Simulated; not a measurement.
# Sr2MnO4, PBE +U: a self-consistent calculation at fixed positions

Program: an electronic-structure code (development build), plane waves with its own PAW datasets. The cell is strained, with displaced atoms. It was generated, and needn't be a real material.

## Input

Lengths are in Å, energies in eV and positions fractional. Keys for the starting density, mixing and convergence are left out.

```yaml
crystal:
  lattice:
    - [-0.011565, 3.706404, 1.7e-05]
    - [3.714299, -0.011565, -0.033408]
    - [1.906486, 1.847391, -6.136136]
  atoms:
    - { symbol: Sr, position: [0.355978, 0.346267, 0.271623] }
    - { symbol: Sr, position: [0.638181, 0.67405, 0.692881] }
    - { symbol: Mn, position: [0.005126, 0.984613, 0.993772] }
    - { symbol: O, position: [0.462572, 0.994486, 0.014743] }
    - { symbol: O, position: [0.984609, 0.490143, 0.000754] }
    - { symbol: O, position: [0.151805, 0.150246, 0.679153] }
    - { symbol: O, position: [0.820817, 0.857514, 0.328693] }
kpoints:
  mp_grid: { grid: [5, 5, 3], shift: [0.0, 0.0, 0.0] }
magnetization:
  spin_polarized: true
scf:
  occupations: { method: tetrahedron }
hamiltonian:
  pseudopotentials: { kind: paw }
  xc: pbe
  hubbard: { projectors: atomic, sites: [{ species: Mn, l: d, u_eff: 6.1 }] }
basis:
  ecutwfc: 420
```

## Result

- Free energy: -13258.9081 eV per cell, -1894.1297 eV per atom (its zero depends on the PAW datasets)
- Valence electrons: 59
- k-points at the start of the run: 38
- Spin: collinear
- Total spin moment of the cell: about 3.0 μB

Electrons near each atom are the smooth valence density's integral over a sphere (radii in Å: Sr 1.40, Mn 1.40, O 0.95). The spheres may overlap, only waves up to 11 Å⁻¹ are summed, and the values aren't ionic charges. The spin moments are the program's own, from other spheres that don't overlap.

| Atom | Electrons | Spin moment, μB |
|---|---|---|
| Sr 1 | 8.27 | 0.00 |
| Sr 2 | 8.25 | 0.00 |
| Mn 3 | 16.06 | 2.64 |
| O 4 | 5.84 | -0.04 |
| O 5 | 5.82 | -0.04 |
| O 6 | 5.67 | -0.08 |
| O 7 | 5.67 | -0.09 |

Eigenvalues of the Hubbard occupation matrices (spin up; spin down):

- Mn 3 3d: 0.67 0.72 0.99 1.00 1.00; 0.16 0.17 0.19 0.44 0.45

Long-wave Fourier components of the smooth valence density, as its integral over the cell times exp(-iG·r), in electrons:

| h k l | d, Å | Re | Im |
|---|---|---|---|
| 0 0 1 | 6.119 | 15.6 | -0.37 |
| 0 1 1 | 3.572 | 7.40 | 0.34 |
| 1 0 1 | 3.547 | 9.86 | -0.72 |
| 1 0 0 | 3.547 | 9.14 | -0.74 |
| 0 1 0 | 3.536 | 11.3 | 1.18 |
| 0 0 2 | 3.059 | 5.56 | -1.65 |
| 0 1 2 | 2.771 | 8.07 | 2.62 |
| 1 0 2 | 2.743 | 8.57 | 2.14 |
| 1 0 -1 | 2.743 | 8.84 | -3.30 |
| 0 1 -1 | 2.722 | 8.94 | -0.58 |
| 1 -1 0 | 2.632 | 17.1 | -0.66 |
| 1 1 1 | 2.615 | 17.1 | 0.42 |
| 1 -1 -1 | 2.429 | -3.79 | -3.32 |
| 1 1 2 | 2.416 | -3.91 | 0.12 |

This state isn't known to be the ground state.
